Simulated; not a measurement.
# Si4Cu4Tb3, a composed functional: a self-consistent calculation at fixed positions

Program: an electronic-structure code (development build), plane waves with its own PAW datasets. The cell matches entry 1532699 of the Crystallography Open Database, at 1.008 times its volume per atom.

## Input

Lengths are in Å, energies in eV and positions fractional. Keys for the starting density, mixing and convergence are left out.

```yaml
crystal:
  lattice:
    - [-6.85912948, 3.27112286, 2.06626262]
    - [6.85912948, -3.27112286, 2.06626262]
    - [6.85912948, 3.27112286, -2.06626262]
  atoms:
    - { symbol: Si, position: [0.5, 0.215, 0.715] }
    - { symbol: Si, position: [0.5, 0.785, 0.285] }
    - { symbol: Cu, position: [0.184, 0.331, 0.515] }
    - { symbol: Cu, position: [0.816, 0.669, 0.485] }
    - { symbol: Cu, position: [0.816, 0.331, 0.147] }
    - { symbol: Cu, position: [0.184, 0.669, 0.853] }
    - { symbol: Si, position: [0.662, 0.5, 0.162] }
    - { symbol: Si, position: [0.338, 0.5, 0.838] }
    - { symbol: Tb, position: [0.0, 0.123, 0.123] }
    - { symbol: Tb, position: [0.0, 0.877, 0.877] }
    - { symbol: Tb, position: [0.5, 0.0, 0.5] }
kpoints:
  mp_grid: { grid: [5, 5, 3], shift: [0.5, 0.5, 0.0] }
magnetization:
  spin_polarized: false
scf:
  occupations: { method: fermi_dirac }
hamiltonian:
  pseudopotentials: { kind: paw }
  xc: { exchange: r2scan, correlation: pbe }
basis:
  ecutwfc: 500
```

## Result

- Free energy: -58935.4634 eV per cell, -5357.7694 eV per atom (its zero depends on the PAW datasets)
- Energy extrapolated to zero smearing: -58935.3470 eV per cell
- Valence electrons: 149
- k-points at the start of the run: 38
- Spin: not polarised

Electrons near each atom are the smooth valence density's integral over a sphere (radii in Å: Si 1.40, Cu 1.40, Tb 1.40). The spheres may overlap, only waves up to 11 Å⁻¹ are summed, and the values aren't ionic charges.

| Atom | Electrons |
|---|---|
| Si 1 | 3.53 |
| Si 2 | 3.53 |
| Cu 3 | 18.74 |
| Cu 4 | 18.74 |
| Cu 5 | 18.73 |
| Cu 6 | 18.73 |
| Si 7 | 3.85 |
| Si 8 | 3.85 |
| Tb 9 | 16.92 |
| Tb 10 | 16.92 |
| Tb 11 | 16.73 |

Long-wave Fourier components of the smooth valence density, as its integral over the cell times exp(-iG·r), in electrons:

| h k l | d, Å | Re | Im |
|---|---|---|---|
| 1 -1 -1 | 6.859 | -19.3 | 0.00 |
| 0 0 1 | 5.905 | -4.89 | 0.00 |
| 1 -1 0 | 5.905 | -4.89 | 0.00 |
| 0 1 0 | 3.957 | -0.99 | 0.00 |
| 1 0 -1 | 3.957 | -0.99 | 0.00 |
| 1 -1 -2 | 3.748 | -1.83 | 0.00 |
| 2 -2 -1 | 3.748 | -1.83 | 0.00 |
| 0 1 -1 | 3.494 | 32.9 | 0.00 |
| 1 0 0 | 3.494 | 32.9 | 0.00 |
| 2 -2 -2 | 3.430 | -35.3 | 0.00 |
| 1 -1 1 | 3.271 | -2.46 | 0.00 |
| 0 1 1 | 3.113 | -22.9 | 0.00 |
| 1 0 -2 | 3.113 | -22.9 | 0.00 |
| 1 -2 0 | 3.113 | -23.0 | 0.00 |

This state isn't known to be the ground state.
